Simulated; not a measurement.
# V2O4, r2SCAN +U: a self-consistent calculation at fixed positions

Program: an electronic-structure code (development build), plane waves with its own PAW datasets. The cell is a known structure type with other elements put in, at an estimated volume. It was generated, and needn't be a real material.

## Input

Lengths are in Å, energies in eV and positions fractional. Keys for the starting density, mixing and convergence are left out.

```yaml
crystal:
  lattice:
    - [4.57707061, 0.0, 0.0]
    - [0.0, 4.57707061, 0.0]
    - [0.0, 0.0, 3.00874504]
  atoms:
    - { symbol: V, position: [0.0, 0.0, 0.0], spin: 1.0 }
    - { symbol: V, position: [0.5, 0.5, 0.5], spin: 1.0 }
    - { symbol: O, position: [0.304, 0.304, 0.0] }
    - { symbol: O, position: [0.696, 0.696, 0.0] }
    - { symbol: O, position: [0.804, 0.196, 0.5] }
    - { symbol: O, position: [0.196, 0.804, 0.5] }
kpoints:
  mp_grid: { grid: [4, 4, 6], shift: [0.5, 0.5, 0.5] }
magnetization:
  spin_polarized: true
scf:
  occupations: { method: fermi_dirac, width: 0.0493 }
hamiltonian:
  pseudopotentials: { kind: paw }
  xc: r2scan
  hubbard:
    projectors: all-electron-ortho-atomic
    sites: [{ species: V, l: d, u_eff: 5.91 }]
basis:
  ecutwfc: 500
```

## Result

- Free energy: -8104.4978 eV per cell, -1350.7496 eV per atom (its zero depends on the PAW datasets)
- Energy extrapolated to zero smearing: -8104.4978 eV per cell
- Valence electrons: 50
- k-points at the start of the run: 9
- Spin: collinear
- Total spin moment of the cell: about 2.0 μB

Electrons near each atom are the smooth valence density's integral over a sphere (radii in Å: V 1.40, O 0.95). The spheres may overlap, only waves up to 11 Å⁻¹ are summed, and the values aren't ionic charges. The spin moments are the program's own, from other spheres that don't overlap.

| Atom | Electrons | Spin moment, μB |
|---|---|---|
| V 1 | 12.80 | 0.96 |
| V 2 | 12.80 | 0.96 |
| O 3 | 5.79 | -0.09 |
| O 4 | 5.79 | -0.09 |
| O 5 | 5.79 | -0.09 |
| O 6 | 5.79 | -0.09 |

Long-wave Fourier components of the smooth valence density, as its integral over the cell times exp(-iG·r), in electrons:

| h k l | d, Å | Re | Im |
|---|---|---|---|
| 1 1 0 | 3.236 | 18.9 | 0.00 |
| 1 -1 0 | 3.236 | 18.9 | 0.00 |
| 0 1 1 | 2.514 | 8.73 | 0.00 |
| 0 1 -1 | 2.514 | 8.73 | 0.00 |
| 1 0 1 | 2.514 | 8.73 | 0.00 |
| 1 0 -1 | 2.514 | 8.73 | 0.00 |
| 0 2 0 | 2.288 | 1.82 | 0.00 |
| 2 0 0 | 2.288 | 1.82 | 0.00 |
| 1 1 1 | 2.204 | -12.2 | 0.00 |
| 1 1 -1 | 2.204 | -12.2 | 0.00 |
| 1 -1 1 | 2.204 | 12.2 | 0.00 |
| 1 -1 -1 | 2.204 | 12.2 | 0.00 |
| 1 2 0 | 2.047 | 7.65 | 0.00 |
| 1 -2 0 | 2.047 | -7.65 | 0.00 |

This state isn't known to be the ground state.
